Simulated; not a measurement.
# Ca2H2Cl2, a composed functional: a self-consistent calculation at fixed positions

Program: an electronic-structure code (development build), plane waves with its own PAW datasets. The cell is a known structure type with other elements put in, then strained and with its atoms displaced. It was generated, and needn't be a real material.

## Input

Lengths are in Å, energies in eV and positions fractional. Keys for the starting density, mixing and convergence are left out.

```yaml
crystal:
  lattice:
    - [3.779057, 0.022549, 0.009074]
    - [0.022549, 3.781747, 0.002412]
    - [0.018607, 0.004945, 7.753476]
  atoms:
    - { symbol: Ca, position: [0.026583, 0.519068, 0.12997] }
    - { symbol: Ca, position: [0.521045, 0.98594, 0.865459] }
    - { symbol: H, position: [0.987616, 0.007818, 0.024577] }
    - { symbol: H, position: [0.493666, 0.510828, 0.981791] }
    - { symbol: Cl, position: [0.989896, 0.494853, 0.662873] }
    - { symbol: Cl, position: [0.513966, 0.973621, 0.333189] }
kpoints:
  mp_grid: { grid: [3, 3, 2], shift: [0, 0, 0] }
magnetization:
  spin_polarized: false
scf:
  occupations: { method: fermi_dirac }
hamiltonian:
  pseudopotentials: { kind: paw }
  xc: { exchange: pbe, correlation: pbe, exx: { coeff: 0.14 } }
basis:
  ecutwfc: 420
```

## Result

The hybrid ran on the mesh above. Its free energy and density were then corrected to a 5×5×3 mesh, by adding the change that a PBE run showed between the two meshes.

- Free energy: -5834.7472 eV per cell, -972.4579 eV per atom (its zero depends on the PAW datasets)
- Valence electrons: 36
- k-points at the start of the run: 10
- Spin: not polarised

Electrons near each atom are the smooth valence density's integral over a sphere (radii in Å: Ca 1.40, H 0.66, Cl 1.28). The spheres may overlap, only waves up to 11 Å⁻¹ are summed, and the values aren't ionic charges.

| Atom | Electrons |
|---|---|
| Ca 1 | 8.48 |
| Ca 2 | 8.46 |
| H 3 | 0.73 |
| H 4 | 0.73 |
| Cl 5 | 6.19 |
| Cl 6 | 6.19 |

Long-wave Fourier components of the smooth valence density, as its integral over the cell times exp(-iG·r), in electrons:

| h k l | d, Å | Re | Im |
|---|---|---|---|
| 0 0 1 | 7.753 | 7.31 | 0.04 |
| 0 0 2 | 3.877 | -3.91 | -0.21 |
| 0 1 0 | 3.781 | -0.04 | 2.02 |
| 1 0 0 | 3.779 | -0.03 | 0.51 |
| 1 0 1 | 3.403 | -1.24 | -2.46 |
| 0 1 1 | 3.401 | 0.84 | 2.23 |
| 0 1 -1 | 3.397 | -0.86 | -1.00 |
| 1 0 -1 | 3.390 | 1.27 | 1.58 |
| 1 0 2 | 2.712 | -1.16 | -16.0 |
| 0 1 2 | 2.709 | -0.78 | 14.7 |
| 0 1 -2 | 2.705 | -0.05 | -15.2 |
| 1 0 -2 | 2.700 | 1.95 | 15.4 |
| 1 1 0 | 2.689 | -14.2 | 1.15 |
| 1 -1 0 | 2.657 | -14.0 | 2.14 |

This state isn't known to be the ground state.
